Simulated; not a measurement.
# Pt3S4Cs2, PBE: a self-consistent calculation at fixed positions

Program: an electronic-structure code (development build), plane waves with its own PAW datasets. The cell is strained, with displaced atoms. It was generated, and needn't be a real material.

## Input

Lengths are in Å, energies in eV and positions fractional. Keys for the starting density, mixing and convergence are left out.

```yaml
crystal:
  lattice:
    - [-5.256681, 0.047776, 3.228028]
    - [5.196458, -0.082238, 3.125679]
    - [-0.111519, 6.502001, 3.14018]
  atoms:
    - { symbol: Pt, position: [0.025488, 0.002625, 0.992917] }
    - { symbol: S, position: [0.723592, 0.033541, 0.236487] }
    - { symbol: S, position: [0.28389, 0.944414, 0.763257] }
    - { symbol: S, position: [0.938882, 0.272081, 0.768396] }
    - { symbol: S, position: [0.042854, 0.706592, 0.258031] }
    - { symbol: Pt, position: [0.998965, 0.50098, 0.981054] }
    - { symbol: Pt, position: [0.504712, 0.998139, 0.996714] }
    - { symbol: Cs, position: [0.694323, 0.641056, 0.675866] }
    - { symbol: Cs, position: [0.331345, 0.34918, 0.31416] }
kpoints:
  mp_grid: { grid: [4, 4, 3], shift: [0.5, 0.5, 0.0] }
magnetization:
  spin_polarized: false
scf:
  occupations: { method: fermi_dirac }
  lower_state_search: "off"
hamiltonian:
  pseudopotentials: { kind: paw }
  xc: pbe
basis:
  ecutwfc: 420
```

## Result

- Free energy: -52524.3879 eV per cell, -5836.0431 eV per atom (its zero depends on the PAW datasets)
- Energy extrapolated to zero smearing: -52524.3864 eV per cell
- Valence electrons: 96
- k-points at the start of the run: 24
- Spin: not polarised

Electrons near each atom are the smooth valence density's integral over a sphere (radii in Å: Pt 1.40, S 1.32, Cs 1.40). The spheres may overlap, only waves up to 11 Å⁻¹ are summed, and the values aren't ionic charges.

| Atom | Electrons |
|---|---|
| Pt 1 | 17.30 |
| S 2 | 5.45 |
| S 3 | 5.65 |
| S 4 | 5.62 |
| S 5 | 5.39 |
| Pt 6 | 17.14 |
| Pt 7 | 17.12 |
| Cs 8 | 6.73 |
| Cs 9 | 6.71 |

Long-wave Fourier components of the smooth valence density, as the integral over the cell of the density times exp(-iG·r), in electrons:

| h k l | d, Å | Re | Im |
|---|---|---|---|
| 0 0 1 | 6.517 | 43.4 | 2.67 |
| 1 -1 0 | 5.225 | -12.4 | -2.62 |
| 1 0 1 | 5.054 | 13.1 | 0.49 |
| 1 0 0 | 5.042 | 16.6 | -0.90 |
| 0 1 0 | 5.015 | 14.5 | 0.31 |
| 0 1 1 | 4.935 | 16.3 | -1.39 |
| 1 -1 1 | 4.127 | -15.6 | -2.64 |
| 1 -1 -1 | 4.027 | -19.7 | 1.66 |
| 0 1 -1 | 3.419 | 15.5 | -0.12 |
| 1 0 2 | 3.409 | 15.0 | 2.43 |
| 1 0 -1 | 3.398 | 15.0 | -3.55 |
| 0 1 2 | 3.344 | 14.9 | -1.21 |
| 0 0 2 | 3.259 | 18.4 | 5.10 |
| 1 1 1 | 3.176 | 6.47 | -2.52 |

This state isn't known to be the ground state.
